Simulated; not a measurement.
# PtK2Cl6, revPBE: a self-consistent calculation at fixed positions

Program: an electronic-structure code (development build), plane waves with its own PAW datasets. The cell matches entry 2105519 of the Crystallography Open Database, at 0.992 times its volume per atom.

## Input

Lengths are in Å, energies in eV and positions fractional. Keys for the starting density, mixing and convergence are left out.

```yaml
crystal:
  lattice:
    - [0.0, 4.86369627, 4.86369627]
    - [4.86369627, 0.0, 4.86369627]
    - [4.86369627, 4.86369627, 0.0]
  atoms:
    - { symbol: Pt, position: [0.0, 0.0, 0.0] }
    - { symbol: K, position: [0.25, 0.25, 0.25] }
    - { symbol: K, position: [0.75, 0.75, 0.75] }
    - { symbol: Cl, position: [0.76277, 0.23723, 0.23723] }
    - { symbol: Cl, position: [0.23723, 0.76277, 0.23723] }
    - { symbol: Cl, position: [0.23723, 0.76277, 0.76277] }
    - { symbol: Cl, position: [0.76277, 0.23723, 0.76277] }
    - { symbol: Cl, position: [0.23723, 0.23723, 0.76277] }
    - { symbol: Cl, position: [0.76277, 0.76277, 0.23723] }
kpoints:
  mp_grid: { grid: [3, 3, 3], shift: [0.0, 0.0, 0.0] }
magnetization:
  spin_polarized: false
scf:
  occupations: { method: fermi_dirac, width: 0.0632 }
  lower_state_search: "off"
hamiltonian:
  pseudopotentials: { kind: paw }
  xc: revpbe
basis:
  ecutwfc: 420
```

## Result

- Free energy: -22118.3960 eV per cell, -2457.5996 eV per atom (its zero depends on the PAW datasets)
- Energy extrapolated to zero smearing: -22118.3960 eV per cell
- Valence electrons: 78
- k-points at the start of the run: 4
- Spin: not polarised

Electrons near each atom are the smooth valence density's integral over a sphere (radii in Å: Pt 1.40, K 1.40, Cl 1.28). The spheres may overlap, only waves up to 11 Å⁻¹ are summed, and the values aren't ionic charges.

| Atom | Electrons |
|---|---|
| Pt 1 | 17.27 |
| K 2 | 7.80 |
| K 3 | 7.80 |
| Cl 4 | 6.27 |
| Cl 5 | 6.27 |
| Cl 6 | 6.27 |
| Cl 7 | 6.27 |
| Cl 8 | 6.27 |
| Cl 9 | 6.27 |

Long-wave Fourier components of the smooth valence density, as its integral over the cell times exp(-iG·r), in electrons:

| h k l | d, Å | Re | Im |
|---|---|---|---|
| 0 0 1 | 5.616 | 18.0 | 0.00 |
| 0 1 0 | 5.616 | 18.0 | 0.00 |
| 1 0 0 | 5.616 | 18.0 | 0.00 |
| 1 1 1 | 5.616 | 18.0 | 0.00 |
| 0 1 1 | 4.864 | 11.6 | 0.00 |
| 1 0 1 | 4.864 | 11.6 | 0.00 |
| 1 1 0 | 4.864 | 11.6 | 0.00 |
| 0 1 -1 | 3.439 | 14.9 | 0.00 |
| 1 0 -1 | 3.439 | 14.9 | 0.00 |
| 1 1 2 | 3.439 | 14.9 | 0.00 |
| 1 2 1 | 3.439 | 14.9 | 0.00 |
| 1 -1 0 | 3.439 | 14.9 | 0.00 |
| 2 1 1 | 3.439 | 14.9 | 0.00 |
| 0 1 2 | 2.933 | 9.97 | 0.00 |

This state isn't known to be the ground state.
